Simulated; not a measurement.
# BrIO4Sr2Bi2, PBE: a self-consistent calculation at fixed positions

Program: an electronic-structure code (development build), plane waves with its own PAW datasets. The cell is a crystal's, with a point defect. It was generated, and needn't be a real material.

## Input

Lengths are in Å, energies in eV and positions fractional. Keys for the starting density, mixing and convergence are left out.

```yaml
crystal:
  lattice:
    - [5.959244, 0.01524, -0.114953]
    - [2.962059, -6.688938, 0.072521]
    - [0.112291, 0.110194, -5.625513]
  atoms:
    - { symbol: Br, position: [0.736228, 0.532724, 0.740918] }
    - { symbol: I, position: [0.226584, 0.523666, 0.24498] }
    - { symbol: O, position: [0.242579, 0.992616, 0.980124] }
    - { symbol: O, position: [0.73371, 0.019996, 0.501803] }
    - { symbol: O, position: [0.732008, 0.006553, 0.984863] }
    - { symbol: O, position: [0.243585, 0.996884, 0.477354] }
    - { symbol: Sr, position: [0.422116, 0.174257, 0.752061] }
    - { symbol: Sr, position: [0.610942, 0.807565, 0.23913] }
    - { symbol: Bi, position: [0.086217, 0.866703, 0.734384] }
    - { symbol: Bi, position: [0.928426, 0.134171, 0.263768] }
kpoints:
  mp_grid: { grid: [4, 3, 3], shift: [0.0, 0.0, 0.5] }
magnetization:
  spin_polarized: false
scf:
  occupations: { method: fermi_dirac }
  lower_state_search: "off"
hamiltonian:
  pseudopotentials: { kind: paw }
  xc: pbe
basis:
  ecutwfc: 420
```

## Result

- Free energy: -44455.0449 eV per cell, -4445.5045 eV per atom (its zero depends on the PAW datasets)
- Energy extrapolated to zero smearing: -44455.0449 eV per cell
- Valence electrons: 98
- k-points at the start of the run: 19
- Spin: not polarised

Electrons near each atom are the smooth valence density's integral over a sphere (radii in Å: Br 1.40, I 1.40, O 0.95, Sr 1.40, Bi 1.40). The spheres may overlap, only waves up to 11 Å⁻¹ are summed, and the values aren't ionic charges.

| Atom | Electrons |
|---|---|
| Br 1 | 6.07 |
| I 2 | 15.14 |
| O 3 | 5.70 |
| O 4 | 5.71 |
| O 5 | 5.66 |
| O 6 | 5.72 |
| Sr 7 | 8.27 |
| Sr 8 | 8.12 |
| Bi 9 | 12.84 |
| Bi 10 | 12.80 |

Long-wave Fourier components of the smooth valence density, as its integral over the cell times exp(-iG·r), in electrons:

| h k l | d, Å | Re | Im |
|---|---|---|---|
| 0 1 0 | 6.693 | 25.8 | 3.22 |
| 0 0 1 | 5.619 | -1.40 | -8.36 |
| 1 0 0 | 5.450 | 9.26 | -8.38 |
| 1 1 0 | 5.433 | 9.40 | 8.49 |
| 0 1 -1 | 4.388 | 1.59 | -8.69 |
| 0 1 1 | 4.223 | -3.88 | 10.2 |
| 1 0 1 | 4.017 | -2.97 | -3.75 |
| 1 1 1 | 3.945 | 0.40 | 0.51 |
| 1 1 -1 | 3.868 | -5.18 | 0.43 |
| 1 0 -1 | 3.815 | -0.90 | 3.04 |
| 1 -1 0 | 3.578 | 1.91 | 6.78 |
| 1 2 0 | 3.564 | 9.37 | -8.10 |
| 0 2 0 | 3.346 | 23.9 | -6.44 |
| 1 -1 1 | 3.095 | 37.4 | 2.59 |

This state isn't known to be the ground state.
